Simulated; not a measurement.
# FeCoF5, r2SCAN: a self-consistent calculation at fixed positions

Program: an electronic-structure code (development build), plane waves with its own PAW datasets. The cell is a known structure type with other elements put in, at an estimated volume. It was generated, and needn't be a real material.

## Input

Lengths are in Å, energies in eV and positions fractional. Keys for the starting density, mixing and convergence are left out.

```yaml
crystal:
  lattice:
    - [0.0, 0.0, 3.49636]
    - [3.650716, -3.048283, 1.74818]
    - [3.650716, 3.048283, -1.74818]
  atoms:
    - { symbol: Fe, position: [0.0, 0.0, 0.0] }
    - { symbol: Co, position: [0.0, 0.5, 0.5] }
    - { symbol: F, position: [0.0, 0.742, 0.742] }
    - { symbol: F, position: [0.0, 0.258, 0.258] }
    - { symbol: F, position: [0.5, 0.5, 0.5] }
    - { symbol: F, position: [0.709, 0.791, 0.209] }
    - { symbol: F, position: [0.291, 0.209, 0.791] }
kpoints:
  mp_grid: { grid: [6, 4, 4], shift: [0.5, 0.0, 0.0] }
magnetization:
  spin_polarized: false
scf:
  occupations: { method: fermi_dirac }
  lower_state_search: "off"
hamiltonian:
  pseudopotentials: { kind: paw }
  xc: r2scan
basis:
  ecutwfc: 500
```

## Result

- Free energy: -13664.2126 eV per cell, -1952.0304 eV per atom (its zero depends on the PAW datasets)
- Energy extrapolated to zero smearing: -13664.1823 eV per cell
- Valence electrons: 68
- k-points at the start of the run: 30
- Spin: not polarised

Electrons near each atom are the smooth valence density's integral over a sphere (radii in Å: Fe 1.40, Co 1.39, F 0.96). The spheres may overlap, only waves up to 11 Å⁻¹ are summed, and the values aren't ionic charges.

| Atom | Electrons |
|---|---|
| Fe 1 | 15.59 |
| Co 2 | 19.31 |
| F 3 | 6.83 |
| F 4 | 6.83 |
| F 5 | 6.88 |
| F 6 | 6.77 |
| F 7 | 6.77 |

Long-wave Fourier components of the smooth valence density, as its integral over the cell times exp(-iG·r), in electrons:

| h k l | d, Å | Re | Im |
|---|---|---|---|
| 0 0 1 | 4.680 | -4.81 | 0.00 |
| 0 1 0 | 4.680 | -4.81 | 0.00 |
| 0 1 1 | 3.651 | 31.5 | 0.00 |
| 1 0 -1 | 3.154 | -7.16 | 0.00 |
| 1 1 0 | 3.154 | -7.16 | 0.00 |
| 0 1 -1 | 3.048 | 30.8 | 0.00 |
| 1 0 0 | 3.033 | 26.5 | 0.00 |
| 1 1 -1 | 3.033 | 26.5 | 0.00 |
| 0 0 2 | 2.340 | 7.75 | 0.00 |
| 0 2 0 | 2.340 | 7.75 | 0.00 |
| 1 0 -2 | 2.333 | 4.17 | 0.00 |
| 1 1 1 | 2.333 | 4.17 | 0.00 |
| 1 2 0 | 2.333 | 4.17 | 0.00 |
| 1 -1 -1 | 2.333 | 4.17 | 0.00 |

This state isn't known to be the ground state.
